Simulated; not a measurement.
# Co2GeO6Na7, PBE: a self-consistent calculation at fixed positions

Program: an electronic-structure code (development build), plane waves with its own PAW datasets. The cell is a known structure type with other elements put in, then strained and with its atoms displaced. It was generated, and needn't be a real material.

## Input

Lengths are in Å, energies in eV and positions fractional. Keys for the starting density, mixing and convergence are left out.

```yaml
crystal:
  lattice:
    - [-0.004296, 4.297298, 0.071709]
    - [5.492888, -2.153973, 0.056746]
    - [0.01398, -0.175829, -10.604525]
  atoms:
    - { symbol: Co, position: [0.585613, 0.166558, 0.765732] }
    - { symbol: Co, position: [0.421434, 0.839688, 0.241813] }
    - { symbol: Ge, position: [0.990475, 0.99885, 0.007947] }
    - { symbol: O, position: [0.689737, 0.362096, 0.613998] }
    - { symbol: O, position: [0.355674, 0.647735, 0.397588] }
    - { symbol: O, position: [0.323585, 0.621904, 0.112381] }
    - { symbol: O, position: [0.686531, 0.360746, 0.896592] }
    - { symbol: Na, position: [0.271938, 0.552215, 0.896818] }
    - { symbol: Na, position: [0.718903, 0.451286, 0.103696] }
    - { symbol: Na, position: [0.514246, 0.00807, 0.493883] }
    - { symbol: Na, position: [0.859409, 0.709774, 0.71735] }
    - { symbol: Na, position: [0.157578, 0.308336, 0.275944] }
    - { symbol: O, position: [0.425817, 0.843759, 0.729146] }
    - { symbol: O, position: [0.573315, 0.161782, 0.265798] }
    - { symbol: Na, position: [0.234894, 0.463811, 0.592016] }
    - { symbol: Na, position: [0.781042, 0.531118, 0.40645] }
kpoints:
  mp_grid: { grid: [5, 4, 2], shift: [0.0, 0.0, 0.0] }
magnetization:
  spin_polarized: false
scf:
  occupations: { method: fermi_dirac }
  lower_state_search: "off"
hamiltonian:
  pseudopotentials: { kind: paw }
  xc: pbe
basis:
  ecutwfc: 420
```

## Result

- Free energy: -28355.8954 eV per cell, -1772.2435 eV per atom (its zero depends on the PAW datasets)
- Energy extrapolated to zero smearing: -28355.6212 eV per cell
- Valence electrons: 147
- k-points at the start of the run: 22
- Spin: not polarised

Electrons near each atom are the smooth valence density's integral over a sphere (radii in Å: Co 1.39, Ge 1.40, O 0.95, Na 1.40). The spheres may overlap, only waves up to 11 Å⁻¹ are summed, and the values aren't ionic charges.

| Atom | Electrons |
|---|---|
| Co 1 | 17.43 |
| Co 2 | 17.28 |
| Ge 3 | 12.32 |
| O 4 | 5.62 |
| O 5 | 5.62 |
| O 6 | 5.58 |
| O 7 | 5.60 |
| Na 8 | 8.39 |
| Na 9 | 8.46 |
| Na 10 | 8.42 |
| Na 11 | 8.52 |
| Na 12 | 8.50 |
| O 13 | 5.61 |
| O 14 | 5.63 |
| Na 15 | 8.52 |
| Na 16 | 8.51 |

Long-wave Fourier components of the smooth valence density, as its integral over the cell times exp(-iG·r), in electrons:

| h k l | d, Å | Re | Im |
|---|---|---|---|
| 0 0 1 | 10.599 | 2.12 | -1.17 |
| 0 1 0 | 5.491 | -8.38 | -0.70 |
| 0 0 2 | 5.299 | -20.7 | -0.45 |
| 0 1 -1 | 4.907 | -5.11 | -0.95 |
| 0 1 1 | 4.845 | 16.8 | -1.32 |
| 1 -1 0 | 4.003 | -30.2 | 1.43 |
| 1 0 0 | 3.997 | -31.3 | 2.04 |
| 0 1 -2 | 3.843 | -12.5 | -0.55 |
| 1 0 -1 | 3.786 | 28.0 | -1.26 |
| 0 1 2 | 3.784 | -7.13 | 0.62 |
| 1 -1 -1 | 3.777 | -1.94 | 1.00 |
| 1 -1 1 | 3.714 | 27.9 | -1.69 |
| 1 0 1 | 3.696 | -2.39 | 1.69 |
| 0 0 3 | 3.533 | 5.52 | -1.38 |

This state isn't known to be the ground state.
